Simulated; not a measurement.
# CsO10Ba2Nb3, a composed functional: a self-consistent calculation at fixed positions

Program: an electronic-structure code (development build), plane waves with its own PAW datasets. The cell is strained, with displaced atoms. It was generated, and needn't be a real material.

## Input

Lengths are in Å, energies in eV and positions fractional. Keys for the starting density, mixing and convergence are left out.

```yaml
crystal:
  lattice:
    - [3.967377, -0.122265, -0.08425]
    - [-0.122265, 4.116998, -0.02331]
    - [-0.330066, -0.091322, 16.035741]
  atoms:
    - { symbol: Cs, position: [0.507982, 0.522066, 0.501629] }
    - { symbol: O, position: [0.996179, 0.997804, 0.40197] }
    - { symbol: O, position: [0.996954, 0.980819, 0.596933] }
    - { symbol: O, position: [0.998546, 0.508801, 0.266638] }
    - { symbol: O, position: [0.501878, 0.998692, 0.271517] }
    - { symbol: O, position: [0.001454, 0.478015, 0.727204] }
    - { symbol: O, position: [0.505571, 0.008283, 0.729037] }
    - { symbol: Ba, position: [0.516589, 0.518484, 0.145935] }
    - { symbol: Ba, position: [0.500646, 0.50789, 0.859768] }
    - { symbol: Nb, position: [0.982572, 0.005242, 0.290047] }
    - { symbol: Nb, position: [0.985462, 0.984584, 0.711425] }
    - { symbol: O, position: [0.00237, 0.989401, 0.120337] }
    - { symbol: O, position: [0.970847, 0.987192, 0.877165] }
    - { symbol: O, position: [0.994785, 0.502479, 0.997694] }
    - { symbol: O, position: [0.491689, 0.979296, 0.997341] }
    - { symbol: Nb, position: [0.004579, 0.001783, 0.995572] }
kpoints:
  mp_grid: { grid: [5, 5, 2], shift: [0.5, 0.0, 0.0] }
magnetization:
  spin_polarized: false
scf:
  occupations: { method: cold, width: 0.0139 }
  lower_state_search: "off"
hamiltonian:
  pseudopotentials: { kind: paw }
  xc:
    exchange: { pbe: { weight: 1.0, kappa: 0.829, mu: 0.1206 } }
    correlation: lyp
basis:
  ecutwfc: 420
```

## Result

- Free energy: -36328.9321 eV per cell, -2270.5583 eV per atom (its zero depends on the PAW datasets)
- Energy extrapolated to zero smearing: -36328.9321 eV per cell
- Valence electrons: 128
- k-points at the start of the run: 26
- Spin: not polarised

Electrons near each atom are the smooth valence density's integral over a sphere (radii in Å: Cs 1.40, O 0.95, Ba 1.40, Nb 1.40). The spheres may overlap, only waves up to 11 Å⁻¹ are summed, and the values aren't ionic charges.

| Atom | Electrons |
|---|---|
| Cs 1 | 6.67 |
| O 2 | 5.65 |
| O 3 | 5.62 |
| O 4 | 5.68 |
| O 5 | 5.74 |
| O 6 | 5.67 |
| O 7 | 5.73 |
| Ba 8 | 7.38 |
| Ba 9 | 7.39 |
| Nb 10 | 11.96 |
| Nb 11 | 11.85 |
| O 12 | 5.65 |
| O 13 | 5.72 |
| O 14 | 5.71 |
| O 15 | 5.76 |
| Nb 16 | 12.05 |

Long-wave Fourier components of the smooth valence density, as its integral over the cell times exp(-iG·r), in electrons:

| h k l | d, Å | Re | Im |
|---|---|---|---|
| 0 0 1 | 16.024 | 17.4 | 0.44 |
| 0 0 2 | 8.012 | -11.4 | 0.74 |
| 0 0 3 | 5.341 | 20.3 | 2.06 |
| 0 1 0 | 4.111 | 31.3 | 3.59 |
| 0 0 4 | 4.006 | 23.0 | 2.13 |
| 0 1 -1 | 3.995 | 1.21 | 0.18 |
| 0 1 1 | 3.969 | 1.52 | 0.85 |
| 1 0 0 | 3.959 | 30.9 | 3.49 |
| 1 0 -1 | 3.882 | 1.75 | -0.46 |
| 1 0 1 | 3.806 | 1.41 | -0.01 |
| 0 1 -2 | 3.678 | -5.07 | 0.41 |
| 0 1 2 | 3.638 | -3.27 | 2.48 |
| 1 0 -2 | 3.611 | -3.46 | -1.84 |
| 1 0 2 | 3.491 | -4.54 | -1.73 |

This state isn't known to be the ground state.
